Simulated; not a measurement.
# DyCl2, PBE +U with spin-orbit coupling: a self-consistent calculation at fixed positions

Program: an electronic-structure code (development build), plane waves with its own PAW datasets. The cell is a known structure type with other elements put in, at an estimated volume. It was generated, and needn't be a real material.

## Input

Lengths are in Å, energies in eV and positions fractional. Keys for the starting density, mixing and convergence are left out.

```yaml
crystal:
  lattice:
    - [0.0, 3.27520412, 3.27520412]
    - [3.27520412, 0.0, 3.27520412]
    - [3.27520412, 3.27520412, 0.0]
  atoms:
    - { symbol: Dy, position: [0.0, 0.0, 0.0] }
    - { symbol: Cl, position: [0.25, 0.25, 0.25] }
    - { symbol: Cl, position: [0.75, 0.75, 0.75] }
kpoints:
  mp_grid: { grid: [5, 5, 5], shift: [0.0, 0.0, 0.0] }
magnetization:
  noncollinear: true
  spin_orbit: true
scf:
  occupations: { method: fermi_dirac, width: 0.0429 }
hamiltonian:
  pseudopotentials: { kind: paw_fr }
  xc: pbe
  hubbard:
    projectors: all-electron-ortho-atomic
    sites: [{ species: Dy, l: f, u_eff: 5.71 }]
basis:
  ecutwfc: 420
```

## Result

- Free energy: -12779.7128 eV per cell, -4259.9043 eV per atom (its zero depends on the PAW datasets)
- Energy extrapolated to zero smearing: -12779.7128 eV per cell
- Valence electrons: 34
- k-points at the start of the run: 10
- Spin: spinor wavefunctions, with every site's spin moment under 0.01 μB

Electrons near each atom are the smooth valence density's integral over a sphere (radii in Å: Dy 1.40, Cl 1.28). The spheres may overlap, only waves up to 11 Å⁻¹ are summed, and the values aren't ionic charges.

| Atom | Electrons |
|---|---|
| Dy 1 | 17.96 |
| Cl 2 | 6.32 |
| Cl 3 | 6.32 |

Eigenvalues of the Hubbard occupation matrices (spin and orbital together):

- Dy 1 4f: 0.00 0.00 0.01 0.01 1.00 1.00 1.00 1.00 1.00 1.00 1.00 1.00 1.00 1.00

Long-wave Fourier components of the smooth valence density, as the integral over the cell of the density times exp(-iG·r), in electrons:

| h k l | d, Å | Re | Im |
|---|---|---|---|
| 0 0 1 | 3.782 | 14.7 | 0.00 |
| 0 1 0 | 3.782 | 14.7 | 0.00 |
| 1 0 0 | 3.782 | 14.7 | 0.00 |
| 1 1 1 | 3.782 | 14.7 | 0.00 |
| 0 1 1 | 3.275 | 5.58 | 0.00 |
| 1 0 1 | 3.275 | 5.58 | 0.00 |
| 1 1 0 | 3.275 | 5.58 | 0.00 |
| 0 1 -1 | 2.316 | 14.7 | 0.00 |
| 1 0 -1 | 2.316 | 14.7 | 0.00 |
| 1 1 2 | 2.316 | 14.7 | 0.00 |
| 1 2 1 | 2.316 | 14.7 | 0.00 |
| 1 -1 0 | 2.316 | 14.7 | 0.00 |
| 2 1 1 | 2.316 | 14.7 | 0.00 |
| 0 1 2 | 1.975 | 8.67 | 0.00 |

A later search on this cell and these settings reached a state 921 meV per atom lower, so the state above isn't the ground state. An open f shell has many self-consistent states, and a run often ends in a higher one.
